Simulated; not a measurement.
# N6Se6B2, a composed functional: a self-consistent calculation at fixed positions

Program: an electronic-structure code (development build), plane waves with its own PAW datasets. The cell is a known structure type with other elements put in, at an estimated volume. It was generated, and needn't be a real material.

## Input

Lengths are in Å, energies in eV and positions fractional. Keys for the starting density, mixing and convergence are left out.

```yaml
crystal:
  lattice:
    - [1.946608, 3.371612, 0.0]
    - [-1.946597, 3.371612, 0.0]
    - [0.0, 0.0, 17.612682]
  atoms:
    - { symbol: "N", position: [0.3333, 0.3334, 0.25] }
    - { symbol: "N", position: [0.6666, 0.6667, 0.75] }
    - { symbol: "N", position: [0.0, 0.0, 0.0834] }
    - { symbol: "N", position: [0.0, 0.0, 0.5834] }
    - { symbol: "N", position: [0.0, 0.0, 0.4166] }
    - { symbol: "N", position: [0.0, 0.0, 0.9166] }
    - { symbol: Se, position: [0.3333, 0.3334, 0.1231] }
    - { symbol: Se, position: [0.6666, 0.6667, 0.6231] }
    - { symbol: Se, position: [0.3333, 0.3334, 0.3769] }
    - { symbol: Se, position: [0.6667, 0.6667, 0.8769] }
    - { symbol: Se, position: [0.0, 0.0, 0.25] }
    - { symbol: Se, position: [0.0, 0.0, 0.75] }
    - { symbol: B, position: [0.0, 0.0, 0.0] }
    - { symbol: B, position: [0.0, 0.0, 0.5] }
kpoints:
  mp_grid: { grid: [5, 5, 1], shift: [0.0, 0.0, 0.0] }
magnetization:
  spin_polarized: false
scf:
  occupations: { method: fermi_dirac, width: 0.0161 }
  lower_state_search: "off"
hamiltonian:
  pseudopotentials: { kind: paw }
  xc: { exchange: { pbe: 0.19, slater: 0.81 }, correlation: lda }
basis:
  ecutwfc: 420
```

## Result

- Free energy: -34986.7007 eV per cell, -2499.0501 eV per atom (its zero depends on the PAW datasets)
- Energy extrapolated to zero smearing: -34986.6960 eV per cell
- Valence electrons: 132
- k-points at the start of the run: 13
- Spin: not polarised

Electrons near each atom are the smooth valence density's integral over a sphere (radii in Å: N 1.02, Se 1.40, B 1.15). The spheres may overlap, only waves up to 11 Å⁻¹ are summed, and the values aren't ionic charges.

| Atom | Electrons |
|---|---|
| N 1 | 4.55 |
| N 2 | 4.55 |
| N 3 | 4.75 |
| N 4 | 4.75 |
| N 5 | 4.75 |
| N 6 | 4.75 |
| Se 7 | 14.68 |
| Se 8 | 14.68 |
| Se 9 | 14.68 |
| Se 10 | 14.68 |
| Se 11 | 14.80 |
| Se 12 | 14.80 |
| B 13 | 3.45 |
| B 14 | 3.45 |

Long-wave Fourier components of the smooth valence density, as its integral over the cell times exp(-iG·r), in electrons:

| h k l | d, Å | Re | Im |
|---|---|---|---|
| 0 0 2 | 8.806 | -23.4 | 0.00 |
| 0 0 4 | 4.403 | -22.3 | 0.00 |
| 1 0 0 | 3.372 | 14.0 | 0.00 |
| 1 1 0 | 3.372 | 14.0 | 0.00 |
| 0 1 0 | 3.372 | 14.0 | 0.01 |
| 1 0 1 | 3.312 | -33.7 | 0.00 |
| 1 0 -1 | 3.312 | 33.7 | 0.01 |
| 1 1 1 | 3.312 | 33.7 | 0.00 |
| 1 1 -1 | 3.312 | -33.7 | 0.01 |
| 0 1 1 | 3.312 | -33.7 | 0.01 |
| 0 1 -1 | 3.312 | 33.7 | -0.01 |
| 1 0 2 | 3.149 | -9.92 | 0.01 |
| 1 0 -2 | 3.149 | -9.92 | -0.01 |
| 1 1 2 | 3.149 | -9.92 | -0.01 |

This state isn't known to be the ground state.
